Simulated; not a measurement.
# S4Si2, r2SCAN: a self-consistent calculation at fixed positions

Program: an electronic-structure code (development build), plane waves with its own PAW datasets. The cell is strained, with displaced atoms. It was generated, and needn't be a real material.

## Input

Lengths are in Å, energies in eV and positions fractional. Keys for the starting density, mixing and convergence are left out.

```yaml
crystal:
  lattice:
    - [0.008962, -0.000817, 5.673154]
    - [4.888707, -2.843034, 2.84469]
    - [4.880354, 2.844079, -2.829283]
  atoms:
    - { symbol: S, position: [0.198161, 0.889256, 0.30612] }
    - { symbol: S, position: [0.813787, 0.084108, 0.656369] }
    - { symbol: S, position: [0.257369, 0.348565, 0.881542] }
    - { symbol: S, position: [0.726269, 0.675812, 0.076921] }
    - { symbol: Si, position: [0.218245, 0.027286, 0.002796] }
    - { symbol: Si, position: [0.717447, 0.026727, 0.971634] }
kpoints:
  mp_grid: { grid: [5, 4, 4], shift: [0.0, 0.5, 0.5] }
magnetization:
  spin_polarized: false
scf:
  occupations: { method: fermi_dirac, width: 0.1145 }
  lower_state_search: "off"
hamiltonian:
  pseudopotentials: { kind: paw }
  xc: r2scan
basis:
  ecutwfc: 500
```

## Result

- Free energy: -4904.9878 eV per cell, -817.4980 eV per atom (its zero depends on the PAW datasets)
- Energy extrapolated to zero smearing: -4904.9878 eV per cell
- Valence electrons: 32
- k-points at the start of the run: 40
- Spin: not polarised

Electrons near each atom are the smooth valence density's integral over a sphere (radii in Å: S 1.32, Si 1.40). The spheres may overlap, only waves up to 11 Å⁻¹ are summed, and the values aren't ionic charges.

| Atom | Electrons |
|---|---|
| S 1 | 5.55 |
| S 2 | 5.38 |
| S 3 | 5.42 |
| S 4 | 5.32 |
| Si 5 | 3.90 |
| Si 6 | 3.81 |

Long-wave Fourier components of the smooth valence density, as its integral over the cell times exp(-iG·r), in electrons:

| h k l | d, Å | Re | Im |
|---|---|---|---|
| 0 0 1 | 4.915 | 7.77 | 0.82 |
| 0 1 0 | 4.914 | 7.16 | 0.23 |
| 1 1 0 | 4.913 | 0.19 | 0.51 |
| 1 0 -1 | 4.899 | 0.53 | -0.41 |
| 0 1 1 | 4.885 | 6.47 | 0.08 |
| 1 1 -1 | 4.017 | -1.07 | 0.30 |
| 1 0 0 | 4.016 | 1.97 | -0.15 |
| 1 2 0 | 3.106 | 10.6 | 0.11 |
| 1 1 1 | 3.106 | -10.4 | -1.35 |
| 1 0 -2 | 3.099 | -9.98 | 2.56 |
| 1 -1 -1 | 3.098 | 11.0 | -1.18 |
| 0 1 -1 | 2.843 | -6.42 | 0.67 |
| 2 1 -1 | 2.837 | 7.97 | -1.32 |
| 1 2 1 | 2.828 | 0.34 | -0.37 |

This state isn't known to be the ground state.
